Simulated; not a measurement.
# O8Al4Ca2, PBE: a self-consistent calculation at fixed positions

Program: an electronic-structure code (development build), plane waves with its own PAW datasets. The cell matches entry 1528679 of the Crystallography Open Database, at 0.984 times its volume per atom.

## Input

Lengths are in Å, energies in eV and positions fractional. Keys for the starting density, mixing and convergence are left out.

```yaml
crystal:
  lattice:
    - [5.526029, 0.0, 0.0]
    - [0.0, 3.742403, 0.0]
    - [-1.382343, 0.0, 6.880453]
  atoms:
    - { symbol: O, position: [0.6377, 0.25, 0.0746] }
    - { symbol: O, position: [0.3623, 0.75, 0.9254] }
    - { symbol: O, position: [0.1361, 0.25, 0.0713] }
    - { symbol: O, position: [0.8639, 0.75, 0.9287] }
    - { symbol: Al, position: [0.3434, 0.25, 0.8882] }
    - { symbol: Al, position: [0.6566, 0.75, 0.1118] }
    - { symbol: Ca, position: [0.7309, 0.25, 0.4273] }
    - { symbol: Ca, position: [0.2691, 0.75, 0.5727] }
    - { symbol: O, position: [0.5472, 0.25, 0.6968] }
    - { symbol: O, position: [0.4528, 0.75, 0.3032] }
    - { symbol: O, position: [0.0612, 0.25, 0.6934] }
    - { symbol: O, position: [0.9388, 0.75, 0.3066] }
    - { symbol: Al, position: [0.8454, 0.25, 0.871] }
    - { symbol: Al, position: [0.1546, 0.75, 0.129] }
kpoints:
  mp_grid: { grid: [4, 5, 3], shift: [0.5, 0.5, 0.0] }
magnetization:
  spin_polarized: false
scf:
  occupations: { method: fermi_dirac }
  lower_state_search: "off"
hamiltonian:
  pseudopotentials: { kind: paw }
  xc: pbe
basis:
  ecutwfc: 420
```

## Result

- Free energy: -10345.4850 eV per cell, -738.9632 eV per atom (its zero depends on the PAW datasets)
- Energy extrapolated to zero smearing: -10345.4850 eV per cell
- Valence electrons: 80
- k-points at the start of the run: 18
- Spin: not polarised

Electrons near each atom are the smooth valence density's integral over a sphere (radii in Å: O 0.95, Al 1.40, Ca 1.40). The spheres may overlap, only waves up to 11 Å⁻¹ are summed, and the values aren't ionic charges.

| Atom | Electrons |
|---|---|
| O 1 | 5.94 |
| O 2 | 5.94 |
| O 3 | 5.92 |
| O 4 | 5.92 |
| Al 5 | 4.28 |
| Al 6 | 4.28 |
| Ca 7 | 8.65 |
| Ca 8 | 8.65 |
| O 9 | 5.81 |
| O 10 | 5.81 |
| O 11 | 5.82 |
| O 12 | 5.82 |
| Al 13 | 3.93 |
| Al 14 | 3.93 |

Long-wave Fourier components of the smooth valence density, as the integral over the cell of the density times exp(-iG·r), in electrons:

| h k l | d, Å | Re | Im |
|---|---|---|---|
| 0 0 1 | 6.880 | 3.52 | 0.00 |
| 1 0 0 | 5.418 | -2.11 | 0.00 |
| 1 0 -1 | 4.734 | -5.88 | 0.00 |
| 1 0 1 | 3.900 | 8.30 | 0.00 |
| 0 0 2 | 3.440 | 4.46 | 0.00 |
| 0 1 1 | 3.288 | 6.08 | 0.00 |
| 0 1 -1 | 3.288 | -6.08 | 0.00 |
| 1 0 -2 | 3.204 | 9.52 | 0.00 |
| 1 1 0 | 3.079 | 10.8 | 0.00 |
| 1 -1 0 | 3.079 | -10.8 | 0.00 |
| 1 1 -1 | 2.936 | -10.2 | 0.00 |
| 1 -1 -1 | 2.936 | 10.2 | 0.00 |
| 2 0 -1 | 2.709 | 1.05 | 0.00 |
| 2 0 0 | 2.709 | 0.29 | 0.00 |

This state isn't known to be the ground state.
